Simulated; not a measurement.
# Ba2YCu3O7, PBE: a self-consistent calculation at fixed positions

Program: an electronic-structure code (development build), plane waves with its own PAW datasets. The cell is strained, with displaced atoms. It was generated, and needn't be a real material.

## Input

Lengths are in Å, energies in eV and positions fractional. Keys for the starting density, mixing and convergence are left out.

```yaml
crystal:
  lattice:
    - [3.739989, 0.000583, -0.000533]
    - [0.000593, 3.807498, 0.000175]
    - [-0.001628, 0.000525, 11.421904]
  atoms:
    - { symbol: Ba, position: [0.517644, 0.490288, 0.18396] }
    - { symbol: Ba, position: [0.486313, 0.528204, 0.820967] }
    - { symbol: "Y", position: [0.512265, 0.504408, 0.496849] }
    - { symbol: Cu, position: [0.990651, 0.010913, 0.997428] }
    - { symbol: Cu, position: [0.987815, 0.006555, 0.361196] }
    - { symbol: Cu, position: [0.990389, 0.999953, 0.644162] }
    - { symbol: O, position: [0.984554, 0.001609, 0.159021] }
    - { symbol: O, position: [0.021087, 0.01523, 0.833014] }
    - { symbol: O, position: [0.509798, 0.000859, 0.376616] }
    - { symbol: O, position: [0.496572, 0.992349, 0.621432] }
    - { symbol: O, position: [0.005634, 0.484046, 0.370753] }
    - { symbol: O, position: [0.000373, 0.504301, 0.62386] }
    - { symbol: O, position: [0.980143, 0.496194, 0.001774] }
kpoints:
  mp_grid: { grid: [5, 5, 2], shift: [0.0, 0.0, 0.5] }
magnetization:
  spin_polarized: false
scf:
  occupations: { method: fermi_dirac, width: 0.0252 }
  lower_state_search: "off"
hamiltonian:
  pseudopotentials: { kind: paw }
  xc: pbe
total_charge: -1
basis:
  ecutwfc: 420
```

## Result

- Free energy: -39588.5265 eV per cell, -3045.2713 eV per atom (its zero depends on the PAW datasets)
- Energy extrapolated to zero smearing: -39588.5192 eV per cell
- Valence electrons: 131
- k-points at the start of the run: 25
- Spin: not polarised

Electrons near each atom are the smooth valence density's integral over a sphere (radii in Å: Ba 1.40, Y 1.40, Cu 1.40, O 0.95). The spheres may overlap, only waves up to 11 Å⁻¹ are summed, and the values aren't ionic charges.

| Atom | Electrons |
|---|---|
| Ba 1 | 7.50 |
| Ba 2 | 7.50 |
| Y 3 | 9.12 |
| Cu 4 | 19.64 |
| Cu 5 | 19.76 |
| Cu 6 | 19.62 |
| O 7 | 5.69 |
| O 8 | 5.71 |
| O 9 | 5.79 |
| O 10 | 5.76 |
| O 11 | 5.78 |
| O 12 | 5.75 |
| O 13 | 5.69 |

Long-wave Fourier components of the smooth valence density, as its integral over the cell times exp(-iG·r), in electrons:

| h k l | d, Å | Re | Im |
|---|---|---|---|
| 0 0 1 | 11.422 | -12.2 | 0.27 |
| 0 0 2 | 5.711 | 9.97 | 1.02 |
| 0 1 0 | 3.808 | 35.9 | -1.78 |
| 0 0 3 | 3.807 | 36.7 | -1.03 |
| 1 0 0 | 3.740 | 46.1 | 4.18 |
| 0 1 1 | 3.612 | -3.37 | 0.17 |
| 0 1 -1 | 3.612 | 0.12 | -1.94 |
| 1 0 -1 | 3.555 | 6.61 | -1.08 |
| 1 0 1 | 3.554 | 10.9 | 0.40 |
| 0 1 2 | 3.168 | 0.62 | -0.60 |
| 0 1 -2 | 3.168 | -1.63 | -1.10 |
| 1 0 -2 | 3.129 | 6.87 | 1.56 |
| 1 0 2 | 3.128 | 8.84 | 1.49 |
| 0 0 4 | 2.856 | -25.9 | 1.61 |

This state isn't known to be the ground state.
